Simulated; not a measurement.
# In2Sb4S8Br2, a composed functional: a self-consistent calculation at fixed positions

Program: an electronic-structure code (development build), plane waves with its own PAW datasets. The cell is a known structure type with other elements put in, at an estimated volume, with no exact symmetry. It was generated, and needn't be a real material.

## Input

Lengths are in Å, energies in eV and positions fractional. Keys for the starting density, mixing and convergence are left out.

```yaml
crystal:
  lattice:
    - [-0.00894187, 3.81908193, -0.00962171]
    - [10.0049531, -1.93286842, 0.03211436]
    - [-4.40603836, 1.94508651, -9.98712034]
  atoms:
    - { symbol: In, position: [0.297061, 0.114814, 0.430308] }
    - { symbol: In, position: [0.696042, 0.909936, 0.570082] }
    - { symbol: Sb, position: [0.039783, 0.316872, 0.227109] }
    - { symbol: Sb, position: [0.941555, 0.682944, 0.781224] }
    - { symbol: Sb, position: [0.697461, 0.31118, 0.913516] }
    - { symbol: Sb, position: [0.340184, 0.671396, 0.074058] }
    - { symbol: S, position: [0.209352, 0.075047, 0.662169] }
    - { symbol: S, position: [0.75968, 0.91379, 0.348042] }
    - { symbol: S, position: [0.305497, 0.504639, 0.874634] }
    - { symbol: S, position: [0.669788, 0.483775, 0.124589] }
    - { symbol: S, position: [0.082109, 0.16284, 0.973274] }
    - { symbol: S, position: [0.907282, 0.816305, 0.014091] }
    - { symbol: S, position: [0.495213, 0.156539, 0.230116] }
    - { symbol: S, position: [0.516868, 0.875402, 0.786815] }
    - { symbol: Br, position: [0.884182, 0.303584, 0.506628] }
    - { symbol: Br, position: [0.098445, 0.67314, 0.473221] }
kpoints:
  mp_grid: { grid: [5, 2, 2], shift: [0.5, 0.0, 0.0] }
magnetization:
  spin_polarized: false
scf:
  occupations: { method: cold, width: 0.2231 }
  lower_state_search: "off"
hamiltonian:
  pseudopotentials: { kind: paw }
  xc:
    exchange: { pbe: { weight: 1.0, kappa: 0.556, mu: 0.1349 } }
    correlation: lda
basis:
  ecutwfc: 420
```

## Result

- Free energy: -49767.5996 eV per cell, -3110.4750 eV per atom (its zero depends on the PAW datasets)
- Energy extrapolated to zero smearing: -49767.5996 eV per cell
- Valence electrons: 148
- k-points at the start of the run: 12
- Spin: not polarised

Electrons near each atom are the smooth valence density's integral over a sphere (radii in Å: In 1.40, Sb 1.40, S 1.32, Br 1.40). The spheres may overlap, only waves up to 11 Å⁻¹ are summed, and the values aren't ionic charges.

| Atom | Electrons |
|---|---|
| In 1 | 11.58 |
| In 2 | 11.60 |
| Sb 3 | 13.03 |
| Sb 4 | 13.01 |
| Sb 5 | 13.14 |
| Sb 6 | 13.27 |
| S 7 | 5.42 |
| S 8 | 5.35 |
| S 9 | 5.60 |
| S 10 | 5.49 |
| S 11 | 5.28 |
| S 12 | 5.43 |
| S 13 | 5.49 |
| S 14 | 5.26 |
| Br 15 | 6.23 |
| Br 16 | 6.10 |

Long-wave Fourier components of the smooth valence density, as its integral over the cell times exp(-iG·r), in electrons:

| h k l | d, Å | Re | Im |
|---|---|---|---|
| 0 0 1 | 9.970 | 9.18 | 0.59 |
| 0 1 0 | 9.139 | 1.73 | -2.84 |
| 0 1 -1 | 8.730 | -10.4 | -0.19 |
| 0 1 1 | 5.685 | -46.7 | 4.31 |
| 0 1 -2 | 5.392 | -7.83 | 1.61 |
| 0 2 -1 | 4.992 | -14.9 | -2.92 |
| 0 0 2 | 4.985 | 10.0 | 5.19 |
| 0 2 0 | 4.570 | -24.2 | -2.87 |
| 0 2 -2 | 4.365 | -1.00 | 1.94 |
| 0 1 2 | 3.779 | 18.0 | 1.21 |
| 1 -1 1 | 3.736 | 9.01 | 0.20 |
| 1 0 0 | 3.726 | 8.56 | 2.71 |
| 0 2 1 | 3.633 | -14.2 | 1.45 |
| 0 1 -3 | 3.633 | -18.9 | 0.02 |

This state isn't known to be the ground state.
